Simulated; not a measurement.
# Pd4Tm3Ga4, r2SCAN: a self-consistent calculation at fixed positions

Program: an electronic-structure code (development build), plane waves with its own PAW datasets. The cell is a slab in vacuum. It was generated, and needn't be a real material.

## Input

Lengths are in Å, energies in eV and positions fractional. Keys for the starting density, mixing and convergence are left out.

```yaml
crystal:
  lattice:
    - [14.181797, 0.0, 0.0]
    - [-0.000151, -4.247484, 0.0]
    - [0.0, 0.0, 12.653191]
  atoms:
    - { symbol: Pd, position: [0.075929, 0.586718, 0.054357] }
    - { symbol: Pd, position: [0.237308, 0.080318, 0.116163] }
    - { symbol: Pd, position: [0.577358, 0.092786, 0.117526] }
    - { symbol: Pd, position: [0.734629, 0.595326, 0.058666] }
    - { symbol: Tm, position: [0.780821, 0.097818, 0.223749] }
    - { symbol: Tm, position: [0.036211, 0.104171, 0.224595] }
    - { symbol: Tm, position: [0.403001, 0.585306, 0.225616] }
    - { symbol: Ga, position: [0.408372, 0.087568, 0.054857] }
    - { symbol: Ga, position: [0.904498, 0.585535, 0.118817] }
    - { symbol: Ga, position: [0.626527, 0.594535, 0.22962] }
    - { symbol: Ga, position: [0.186143, 0.601605, 0.21789] }
kpoints:
  mp_grid: { grid: [2, 4, 1], shift: [0.5, 0.0, 0.0] }
magnetization:
  spin_polarized: false
scf:
  occupations: { method: fermi_dirac, width: 0.0349 }
  lower_state_search: standard
hamiltonian:
  pseudopotentials: { kind: paw }
  xc: r2scan
basis:
  ecutwfc: 500
```

## Result

- Free energy: -81867.6903 eV per cell, -7442.5173 eV per atom (its zero depends on the PAW datasets)
- Energy extrapolated to zero smearing: -81867.5666 eV per cell
- Valence electrons: 193
- k-points at the start of the run: 4
- Spin: not polarised

Electrons near each atom are the smooth valence density's integral over a sphere (radii in Å: Pd 1.40, Tm 1.40, Ga 1.40). The spheres may overlap, only waves up to 11 Å⁻¹ are summed, and the values aren't ionic charges.

| Atom | Electrons |
|---|---|
| Pd 1 | 17.17 |
| Pd 2 | 17.21 |
| Pd 3 | 17.18 |
| Pd 4 | 17.17 |
| Tm 5 | 20.82 |
| Tm 6 | 20.81 |
| Tm 7 | 20.78 |
| Ga 8 | 11.86 |
| Ga 9 | 12.00 |
| Ga 10 | 11.95 |
| Ga 11 | 12.04 |

Long-wave Fourier components of the smooth valence density, as its integral over the cell times exp(-iG·r), in electrons:

| h k l | d, Å | Re | Im |
|---|---|---|---|
| 1 0 0 | 14.182 | 3.47 | 1.88 |
| 0 0 1 | 12.653 | 95.2 | -140 |
| 1 0 1 | 9.441 | 3.08 | -2.11 |
| 1 0 -1 | 9.441 | 0.05 | 2.40 |
| 2 0 0 | 7.091 | -6.48 | -13.3 |
| 0 0 2 | 6.327 | -43.2 | -100 |
| 2 0 1 | 6.186 | -11.7 | -4.77 |
| 2 0 -1 | 6.186 | 3.28 | -13.7 |
| 1 0 2 | 5.778 | -1.37 | -1.67 |
| 1 0 -2 | 5.778 | -0.62 | -0.21 |
| 3 0 0 | 4.727 | 7.16 | -34.4 |
| 2 0 2 | 4.721 | -8.12 | 2.69 |
| 2 0 -2 | 4.721 | 8.44 | -7.73 |
| 3 0 1 | 4.428 | -18.6 | -17.8 |

This state isn't known to be the ground state.
